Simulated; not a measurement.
# Ag2ErIn, r2SCAN: a self-consistent calculation at fixed positions

Program: an electronic-structure code (development build), plane waves with its own PAW datasets. The cell is a known structure type with other elements put in, at an estimated volume. It was generated, and needn't be a real material.

## Input

Lengths are in Å, energies in eV and positions fractional. Keys for the starting density, mixing and convergence are left out.

```yaml
crystal:
  lattice:
    - [0.0, 3.413931, 3.413931]
    - [3.413931, 0.0, 3.413931]
    - [3.413931, 3.413931, 0.0]
  atoms:
    - { symbol: Ag, position: [0.25, 0.25, 0.25] }
    - { symbol: Ag, position: [0.75, 0.75, 0.75] }
    - { symbol: Er, position: [0.5, 0.5, 0.5] }
    - { symbol: In, position: [0.0, 0.0, 0.0] }
kpoints:
  mp_grid: { grid: [5, 5, 5], shift: [0.0, 0.0, 0.0] }
magnetization:
  spin_polarized: false
scf:
  occupations: { method: fermi_dirac }
  lower_state_search: standard
hamiltonian:
  pseudopotentials: { kind: paw }
  xc: r2scan
basis:
  ecutwfc: 500
```

## Result

- Free energy: -32917.7489 eV per cell, -8229.4372 eV per atom (its zero depends on the PAW datasets)
- Energy extrapolated to zero smearing: -32917.5324 eV per cell
- Valence electrons: 73
- k-points at the start of the run: 63 (the crystal's symmetry wasn't imposed)
- Spin: not polarised

Electrons near each atom are the smooth valence density's integral over a sphere (radii in Å: Ag 1.40, Er 1.40, In 1.40). The spheres may overlap, only waves up to 11 Å⁻¹ are summed, and the values aren't ionic charges.

| Atom | Electrons |
|---|---|
| Ag 1 | 18.20 |
| Ag 2 | 18.20 |
| Er 3 | 20.06 |
| In 4 | 11.55 |

Long-wave Fourier components of the smooth valence density, as its integral over the cell times exp(-iG·r), in electrons:

| h k l | d, Å | Re | Im |
|---|---|---|---|
| 0 0 1 | 3.942 | -7.57 | 0.00 |
| 0 1 0 | 3.942 | -7.57 | 0.00 |
| 1 0 0 | 3.942 | -7.57 | 0.00 |
| 1 1 1 | 3.942 | -7.57 | 0.00 |
| 0 1 1 | 3.414 | -3.44 | 0.00 |
| 1 0 1 | 3.414 | -3.44 | 0.00 |
| 1 1 0 | 3.414 | -3.44 | 0.00 |
| 0 1 -1 | 2.414 | 39.3 | 0.00 |
| 1 0 -1 | 2.414 | 39.3 | 0.00 |
| 1 1 2 | 2.414 | 39.3 | 0.00 |
| 1 2 1 | 2.414 | 39.3 | 0.00 |
| 1 -1 0 | 2.414 | 39.3 | 0.00 |
| 2 1 1 | 2.414 | 39.3 | 0.00 |
| 0 1 2 | 2.059 | -5.70 | 0.00 |

This state isn't known to be the ground state.
